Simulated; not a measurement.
# NaAg, BLYP: a self-consistent calculation at fixed positions

Program: an electronic-structure code (development build), plane waves with its own PAW datasets. The cell is a known structure type with other elements put in, then strained and with its atoms displaced. It was generated, and needn't be a real material.

## Input

Lengths are in Å, energies in eV and positions fractional. Keys for the starting density, mixing and convergence are left out.

```yaml
crystal:
  lattice:
    - [3.387835, 0.008223, 0.02202]
    - [0.008223, 3.465924, -0.014927]
    - [0.022187, -0.01504, 3.297079]
  atoms:
    - { symbol: Na, position: [0.970633, 0.988922, 0.881015] }
    - { symbol: Ag, position: [0.359581, 0.481806, 0.498946] }
kpoints:
  mp_grid: { grid: [5, 5, 6], shift: [0.0, 0.0, 0.5] }
magnetization:
  spin_polarized: false
scf:
  occupations: { method: fermi_dirac }
  lower_state_search: "off"
hamiltonian:
  pseudopotentials: { kind: paw }
  xc: blyp
basis:
  ecutwfc: 420
```

## Result

- Free energy: -9094.8144 eV per cell, -4547.4072 eV per atom (its zero depends on the PAW datasets)
- Energy extrapolated to zero smearing: -9094.8088 eV per cell
- Valence electrons: 28
- k-points at the start of the run: 75
- Spin: not polarised

Electrons near each atom are the smooth valence density's integral over a sphere (radii in Å: Na 1.40, Ag 1.40). The spheres may overlap, only waves up to 11 Å⁻¹ are summed, and the values aren't ionic charges.

| Atom | Electrons |
|---|---|
| Na 1 | 8.56 |
| Ag 2 | 18.08 |

Long-wave Fourier components of the smooth valence density, as its integral over the cell times exp(-iG·r), in electrons:

| h k l | d, Å | Re | Im |
|---|---|---|---|
| 0 1 0 | 3.466 | -6.82 | -1.10 |
| 1 0 0 | 3.388 | -1.85 | -9.33 |
| 0 0 1 | 3.297 | -8.43 | 4.62 |
| 1 1 0 | 2.429 | 11.5 | 10.3 |
| 1 -1 0 | 2.417 | 13.5 | 7.96 |
| 0 1 -1 | 2.399 | 15.0 | -2.62 |
| 1 0 1 | 2.378 | 10.0 | 12.8 |
| 0 1 1 | 2.378 | 14.3 | 5.57 |
| 1 0 -1 | 2.347 | 11.5 | 4.65 |
| 1 -1 1 | 1.964 | -2.39 | -1.70 |
| 1 1 1 | 1.958 | -1.53 | -2.41 |
| 1 1 -1 | 1.952 | 0.21 | -9.22 |
| 1 -1 -1 | 1.935 | -1.55 | -8.56 |
| 0 2 0 | 1.733 | 11.2 | 2.17 |

This state isn't known to be the ground state.
